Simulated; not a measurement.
# CrCu2ZnO12, PBE: a self-consistent calculation at fixed positions

Program: an electronic-structure code (development build), plane waves with its own PAW datasets. The cell is a known structure type with other elements put in, then strained and with its atoms displaced. It was generated, and needn't be a real material.

## Input

Lengths are in Å, energies in eV and positions fractional. Keys for the starting density, mixing and convergence are left out.

```yaml
crystal:
  lattice:
    - [2.426939, 4.415962, -0.063219]
    - [-2.465203, 4.438053, -0.018587]
    - [-0.0816, -0.086349, 9.187239]
  atoms:
    - { symbol: Cr, position: [0.002635, 0.995903, 0.001542] }
    - { symbol: Cu, position: [0.347693, 0.32679, 0.002275] }
    - { symbol: Cu, position: [0.67858, 0.66154, 0.992375] }
    - { symbol: Zn, position: [0.016986, 0.988521, 0.501272] }
    - { symbol: O, position: [0.308808, 0.693732, 0.107284] }
    - { symbol: O, position: [0.016324, 0.297847, 0.093266] }
    - { symbol: O, position: [0.683296, 0.008778, 0.104535] }
    - { symbol: O, position: [0.985056, 0.698134, 0.8927] }
    - { symbol: O, position: [0.710824, 0.305744, 0.901049] }
    - { symbol: O, position: [0.308168, 0.006293, 0.903096] }
    - { symbol: O, position: [0.30683, 0.693488, 0.368449] }
    - { symbol: O, position: [0.004145, 0.30303, 0.372462] }
    - { symbol: O, position: [0.681645, 0.020521, 0.371909] }
    - { symbol: O, position: [0.984343, 0.699719, 0.632947] }
    - { symbol: O, position: [0.701872, 0.317051, 0.618603] }
    - { symbol: O, position: [0.323371, 0.003967, 0.622363] }
kpoints:
  mp_grid: { grid: [4, 4, 2], shift: [0.0, 0.0, 0.0] }
magnetization:
  spin_polarized: false
scf:
  occupations: { method: gaussian, width: 0.1442 }
  lower_state_search: "off"
hamiltonian:
  pseudopotentials: { kind: paw }
  xc: pbe
basis:
  ecutwfc: 420
```

## Result

- Free energy: -26718.6746 eV per cell, -1669.9172 eV per atom (its zero depends on the PAW datasets)
- Energy extrapolated to zero smearing: -26718.5522 eV per cell
- Valence electrons: 136
- k-points at the start of the run: 20
- Spin: not polarised

Electrons near each atom are the smooth valence density's integral over a sphere (radii in Å: Cr 1.40, Cu 1.40, Zn 1.40, O 0.95). The spheres may overlap, only waves up to 11 Å⁻¹ are summed, and the values aren't ionic charges.

| Atom | Electrons |
|---|---|
| Cr 1 | 16.16 |
| Cu 2 | 19.42 |
| Cu 3 | 19.43 |
| Zn 4 | 12.37 |
| O 5 | 5.60 |
| O 6 | 5.63 |
| O 7 | 5.60 |
| O 8 | 5.58 |
| O 9 | 5.66 |
| O 10 | 5.61 |
| O 11 | 5.21 |
| O 12 | 5.17 |
| O 13 | 5.17 |
| O 14 | 5.17 |
| O 15 | 5.19 |
| O 16 | 5.19 |

Long-wave Fourier components of the smooth valence density, as its integral over the cell times exp(-iG·r), in electrons:

| h k l | d, Å | Re | Im |
|---|---|---|---|
| 0 0 1 | 9.185 | 41.9 | 0.18 |
| 0 0 2 | 4.593 | 62.4 | 0.73 |
| 1 1 0 | 4.426 | 9.28 | -0.45 |
| 0 1 0 | 4.298 | 11.1 | -0.79 |
| 1 0 0 | 4.265 | 9.73 | 0.71 |
| 1 1 -1 | 4.017 | -15.8 | 2.72 |
| 1 1 1 | 3.958 | -13.1 | -1.05 |
| 1 0 -1 | 3.905 | -11.0 | 0.56 |
| 0 1 1 | 3.903 | -15.2 | -1.78 |
| 0 1 -1 | 3.883 | -12.0 | -0.22 |
| 1 0 1 | 3.832 | -15.9 | 2.73 |
| 1 1 -2 | 3.217 | 2.37 | -1.03 |
| 1 0 -2 | 3.165 | 5.40 | 0.15 |
| 1 1 2 | 3.158 | 5.49 | -1.60 |

This state isn't known to be the ground state.
